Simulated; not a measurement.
# Si3Rb2F6S4, PBE: a self-consistent calculation at fixed positions

Program: an electronic-structure code (development build), plane waves with its own PAW datasets. The cell is a stack of two films. It was generated, and needn't be a real material.

## Input

Lengths are in Å, energies in eV and positions fractional. Keys for the starting density, mixing and convergence are left out.

```yaml
crystal:
  lattice:
    - [5.821548, -0.002829, -0.032955]
    - [2.91333, -5.233413, -0.017866]
    - [-0.058009, 0.002704, 10.125947]
  atoms:
    - { symbol: Si, position: [0.985439, 0.409529, 0.258065] }
    - { symbol: Rb, position: [0.714656, 0.030105, 0.383333] }
    - { symbol: Rb, position: [0.352434, 0.715842, 0.138118] }
    - { symbol: F, position: [0.115989, 0.093869, 0.3822] }
    - { symbol: F, position: [0.125442, 0.547729, 0.357362] }
    - { symbol: F, position: [0.828303, 0.663174, 0.133174] }
    - { symbol: F, position: [0.857879, 0.218936, 0.148878] }
    - { symbol: F, position: [0.271716, 0.242585, 0.13595] }
    - { symbol: F, position: [0.770342, 0.494183, 0.363318] }
    - { symbol: S, position: [0.812501, 0.19235, 0.90249] }
    - { symbol: S, position: [0.118401, 0.602297, 0.8281] }
    - { symbol: S, position: [0.447511, 0.964565, 0.714414] }
    - { symbol: S, position: [0.745725, 0.302526, 0.595653] }
    - { symbol: Si, position: [0.5073, 0.275273, 0.756184] }
    - { symbol: Si, position: [0.148149, 0.951757, 0.869195] }
kpoints:
  mp_grid: { grid: [4, 4, 2], shift: [0.0, 0.0, 0.5] }
magnetization:
  spin_polarized: false
scf:
  occupations: { method: gaussian, width: 0.0274 }
  lower_state_search: "off"
hamiltonian:
  pseudopotentials: { kind: paw }
  xc: pbe
basis:
  ecutwfc: 420
```

## Result

- Free energy: -16907.3487 eV per cell, -1127.1566 eV per atom (its zero depends on the PAW datasets)
- Energy extrapolated to zero smearing: -16907.3487 eV per cell
- Valence electrons: 96
- k-points at the start of the run: 16
- Spin: not polarised

Electrons near each atom are the smooth valence density's integral over a sphere (radii in Å: Si 1.40, Rb 1.40, F 0.96, S 1.32). The spheres may overlap, only waves up to 11 Å⁻¹ are summed, and the values aren't ionic charges.

| Atom | Electrons |
|---|---|
| Si 1 | 6.01 |
| Rb 2 | 7.52 |
| Rb 3 | 7.48 |
| F 4 | 6.67 |
| F 5 | 6.75 |
| F 6 | 6.71 |
| F 7 | 6.69 |
| F 8 | 6.67 |
| F 9 | 6.87 |
| S 10 | 5.76 |
| S 11 | 5.30 |
| S 12 | 5.31 |
| S 13 | 5.22 |
| Si 14 | 3.82 |
| Si 15 | 3.97 |

Long-wave Fourier components of the smooth valence density, as its integral over the cell times exp(-iG·r), in electrons:

| h k l | d, Å | Re | Im |
|---|---|---|---|
| 0 0 1 | 10.126 | 2.13 | -23.5 |
| 0 1 0 | 5.232 | -2.95 | -11.9 |
| 1 1 0 | 5.089 | 1.53 | -5.77 |
| 1 0 0 | 5.085 | 13.2 | 5.62 |
| 0 0 2 | 5.063 | -13.7 | 4.62 |
| 0 1 -1 | 4.649 | -0.30 | -4.36 |
| 0 1 1 | 4.647 | -2.38 | 11.7 |
| 1 1 -1 | 4.566 | 9.08 | -6.30 |
| 1 0 -1 | 4.562 | -2.38 | 6.05 |
| 1 1 1 | 4.529 | -6.23 | 6.36 |
| 1 0 1 | 4.527 | 2.59 | -17.3 |
| 0 1 -2 | 3.639 | 3.36 | -2.63 |
| 0 1 2 | 3.637 | 2.40 | -0.11 |
| 1 1 -2 | 3.608 | 12.3 | -2.56 |

This state isn't known to be the ground state.
